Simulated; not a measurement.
# Re8Sc4, PBE: a self-consistent calculation at fixed positions

Program: an electronic-structure code (development build), plane waves with its own PAW datasets. The cell is a slab in vacuum. It was generated, and needn't be a real material.

## Input

Lengths are in Å, energies in eV and positions fractional. Keys for the starting density, mixing and convergence are left out.

```yaml
crystal:
  lattice:
    - [5.329568, 0.0, 0.0]
    - [-0.022972, 8.690093, 0.0]
    - [0.0, 0.0, 14.215553]
  atoms:
    - { symbol: Re, position: [0.561784, 0.007327, 0.294262] }
    - { symbol: Re, position: [0.539577, 0.491133, 0.305882] }
    - { symbol: Sc, position: [0.517396, 0.033306, 0.078303] }
    - { symbol: Sc, position: [0.036667, 0.570862, 0.184072] }
    - { symbol: Sc, position: [0.546799, 0.43576, 0.090423] }
    - { symbol: Sc, position: [0.062828, 0.938885, 0.18441] }
    - { symbol: Re, position: [0.311156, 0.25592, 0.251559] }
    - { symbol: Re, position: [0.812991, 0.752659, 0.012183] }
    - { symbol: Re, position: [0.043555, 0.244854, 0.078982] }
    - { symbol: Re, position: [0.319286, 0.769297, 0.027939] }
    - { symbol: Re, position: [0.790569, 0.26261, 0.239641] }
    - { symbol: Re, position: [0.548655, 0.730284, 0.181861] }
kpoints:
  mp_grid: { grid: [4, 2, 1], shift: [0.0, 0.0, 0.0] }
magnetization:
  spin_polarized: false
scf:
  occupations: { method: fermi_dirac }
  lower_state_search: "off"
hamiltonian:
  pseudopotentials: { kind: paw }
  xc: pbe
basis:
  ecutwfc: 420
```

## Result

- Free energy: -95471.7852 eV per cell, -7955.9821 eV per atom (its zero depends on the PAW datasets)
- Energy extrapolated to zero smearing: -95471.5064 eV per cell
- Valence electrons: 164
- k-points at the start of the run: 6
- Spin: not polarised

Electrons near each atom are the smooth valence density's integral over a sphere (radii in Å: Re 1.40, Sc 1.40). The spheres may overlap, only waves up to 11 Å⁻¹ are summed, and the values aren't ionic charges.

| Atom | Electrons |
|---|---|
| Re 1 | 13.39 |
| Re 2 | 13.52 |
| Sc 3 | 9.54 |
| Sc 4 | 9.42 |
| Sc 5 | 9.46 |
| Sc 6 | 9.43 |
| Re 7 | 13.64 |
| Re 8 | 13.36 |
| Re 9 | 13.35 |
| Re 10 | 13.59 |
| Re 11 | 13.66 |
| Re 12 | 13.54 |

Long-wave Fourier components of the smooth valence density, as its integral over the cell times exp(-iG·r), in electrons:

| h k l | d, Å | Re | Im |
|---|---|---|---|
| 0 0 1 | 14.216 | 66.4 | -111 |
| 0 1 0 | 8.690 | -0.07 | 0.49 |
| 0 1 1 | 7.414 | -11.6 | 20.6 |
| 0 1 -1 | 7.414 | 18.2 | 15.9 |
| 0 0 2 | 7.108 | -27.7 | -45.2 |
| 0 1 2 | 5.502 | 9.58 | 26.1 |
| 0 1 -2 | 5.502 | -0.64 | 28.2 |
| 1 0 0 | 5.330 | -25.3 | 6.69 |
| 1 0 1 | 4.990 | 9.14 | 20.1 |
| 1 0 -1 | 4.990 | -1.11 | -23.2 |
| 0 0 3 | 4.739 | 11.0 | 8.24 |
| 1 -1 0 | 4.549 | 3.33 | 5.24 |
| 1 1 0 | 4.538 | -2.18 | -11.6 |
| 0 2 0 | 4.345 | -19.6 | 4.30 |

This state isn't known to be the ground state.
